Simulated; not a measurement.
# Rh3In3Lu3, a composed functional: a self-consistent calculation at fixed positions

Program: an electronic-structure code (development build), plane waves with its own PAW datasets. The cell is a known structure type with other elements put in, at an estimated volume. It was generated, and needn't be a real material.

## Input

Lengths are in Å, energies in eV and positions fractional. Keys for the starting density, mixing and convergence are left out.

```yaml
crystal:
  lattice:
    - [3.770692, 6.531029, 0.0]
    - [-3.770692, 6.531029, 0.0]
    - [0.0, 0.0, 3.840185]
  atoms:
    - { symbol: Rh, position: [0.0, 0.0, 0.5] }
    - { symbol: In, position: [0.74116, 0.25884, 0.0] }
    - { symbol: In, position: [0.25884, 0.0, 0.0] }
    - { symbol: In, position: [0.0, 0.74116, 0.0] }
    - { symbol: Lu, position: [0.40473, 0.59527, 0.5] }
    - { symbol: Lu, position: [0.59527, 0.0, 0.5] }
    - { symbol: Lu, position: [0.0, 0.40473, 0.5] }
    - { symbol: Rh, position: [0.3333, 0.3334, 0.0] }
    - { symbol: Rh, position: [0.6667, 0.6666, 0.0] }
kpoints:
  mp_grid: { grid: [3, 3, 5], shift: [0.0, 0.0, 0.5] }
magnetization:
  spin_polarized: false
scf:
  occupations: { method: cold, width: 0.049 }
  lower_state_search: "off"
hamiltonian:
  pseudopotentials: { kind: paw }
  xc: { exchange: { rpw86: 0.12, slater: 0.88 }, correlation: pbe }
basis:
  ecutwfc: 420
```

## Result

- Free energy: -78434.1957 eV per cell, -8714.9106 eV per atom (its zero depends on the PAW datasets)
- Energy extrapolated to zero smearing: -78434.1958 eV per cell
- Valence electrons: 165
- k-points at the start of the run: 12
- Spin: not polarised

Electrons near each atom are the smooth valence density's integral over a sphere (radii in Å: Rh 1.40, In 1.40, Lu 1.40). The spheres may overlap, only waves up to 11 Å⁻¹ are summed, and the values aren't ionic charges.

| Atom | Electrons |
|---|---|
| Rh 1 | 16.32 |
| In 2 | 11.62 |
| In 3 | 11.62 |
| In 4 | 11.62 |
| Lu 5 | 22.83 |
| Lu 6 | 22.83 |
| Lu 7 | 22.83 |
| Rh 8 | 16.21 |
| Rh 9 | 16.21 |

Long-wave Fourier components of the smooth valence density, as its integral over the cell times exp(-iG·r), in electrons:

| h k l | d, Å | Re | Im |
|---|---|---|---|
| 0 1 0 | 6.531 | -4.70 | 0.00 |
| 1 0 0 | 6.531 | -4.68 | 0.00 |
| 1 1 0 | 6.531 | -4.68 | 0.00 |
| 0 0 1 | 3.840 | -18.2 | 0.00 |
| 1 2 0 | 3.771 | 3.11 | 20.7 |
| 1 -1 0 | 3.771 | 3.11 | 20.7 |
| 2 1 0 | 3.771 | 3.11 | -20.7 |
| 0 1 1 | 3.310 | -4.09 | 0.00 |
| 0 1 -1 | 3.310 | -4.09 | 0.00 |
| 1 0 1 | 3.310 | -4.08 | 0.00 |
| 1 0 -1 | 3.310 | -4.08 | 0.00 |
| 1 1 1 | 3.310 | -4.08 | 0.00 |
| 1 1 -1 | 3.310 | -4.08 | 0.00 |
| 0 2 0 | 3.265 | 23.1 | 0.00 |

This state isn't known to be the ground state.
